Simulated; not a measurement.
# Te3Tm3Pd3YbB, PBE: a self-consistent calculation at fixed positions

Program: an electronic-structure code (development build), plane waves with its own PAW datasets. The cell is a stack of two films. It was generated, and needn't be a real material.

## Input

Lengths are in Å, energies in eV and positions fractional. Keys for the starting density, mixing and convergence are left out.

```yaml
crystal:
  lattice:
    - [4.307048, 0.06239, 0.005108]
    - [-0.06239, -4.374425, 0.007265]
    - [0.017679, -0.025143, 15.084912]
  atoms:
    - { symbol: Te, position: [0.445437, 0.49599, 0.122846] }
    - { symbol: Te, position: [0.040228, 0.94058, 0.354718] }
    - { symbol: Te, position: [0.477261, 0.486189, 0.577171] }
    - { symbol: Tm, position: [0.972674, 0.968128, 0.12028] }
    - { symbol: Tm, position: [0.537324, 0.46202, 0.35144] }
    - { symbol: Tm, position: [0.989527, 0.970344, 0.584287] }
    - { symbol: Pd, position: [0.709428, 0.096937, 0.800331] }
    - { symbol: Pd, position: [0.717641, 0.589818, 0.921049] }
    - { symbol: Pd, position: [0.209051, 0.083159, 0.914511] }
    - { symbol: Yb, position: [0.235657, 0.582779, 0.794764] }
    - { symbol: B, position: [0.748612, 0.100654, 0.923376] }
kpoints:
  mp_grid: { grid: [4, 4, 2], shift: [0.0, 0.0, 0.0] }
magnetization:
  spin_polarized: false
scf:
  occupations: { method: fermi_dirac }
  lower_state_search: "off"
hamiltonian:
  pseudopotentials: { kind: paw }
  xc: pbe
basis:
  ecutwfc: 420
```

## Result

- Free energy: -94552.9705 eV per cell, -8595.7246 eV per atom (its zero depends on the PAW datasets)
- Energy extrapolated to zero smearing: -94552.3105 eV per cell
- Valence electrons: 198
- k-points at the start of the run: 20
- Spin: not polarised

Electrons near each atom are the smooth valence density's integral over a sphere (radii in Å: Te 1.40, Tm 1.40, Pd 1.40, Yb 1.40, B 1.15). The spheres may overlap, only waves up to 11 Å⁻¹ are summed, and the values aren't ionic charges.

| Atom | Electrons |
|---|---|
| Te 1 | 14.21 |
| Te 2 | 14.24 |
| Te 3 | 14.23 |
| Tm 4 | 20.83 |
| Tm 5 | 20.84 |
| Tm 6 | 20.85 |
| Pd 7 | 17.56 |
| Pd 8 | 17.38 |
| Pd 9 | 17.48 |
| Yb 10 | 22.11 |
| B 11 | 3.26 |

Long-wave Fourier components of the smooth valence density, as its integral over the cell times exp(-iG·r), in electrons:

| h k l | d, Å | Re | Im |
|---|---|---|---|
| 0 0 1 | 15.085 | 16.7 | 20.1 |
| 0 0 2 | 7.542 | -3.25 | 20.7 |
| 0 0 3 | 5.028 | -18.9 | 6.49 |
| 0 1 0 | 4.373 | 2.41 | 6.62 |
| 1 0 0 | 4.306 | 5.97 | -3.35 |
| 0 1 1 | 4.204 | 3.89 | 1.57 |
| 0 1 -1 | 4.196 | 3.56 | -1.53 |
| 1 0 1 | 4.143 | 8.65 | 3.44 |
| 1 0 -1 | 4.138 | -2.06 | -2.89 |
| 0 1 2 | 3.789 | 15.7 | -18.2 |
| 0 1 -2 | 3.778 | 4.27 | 18.4 |
| 0 0 4 | 3.771 | -68.0 | -47.9 |
| 1 0 2 | 3.743 | 5.63 | -13.0 |
| 1 0 -2 | 3.735 | 8.12 | 25.4 |

This state isn't known to be the ground state.
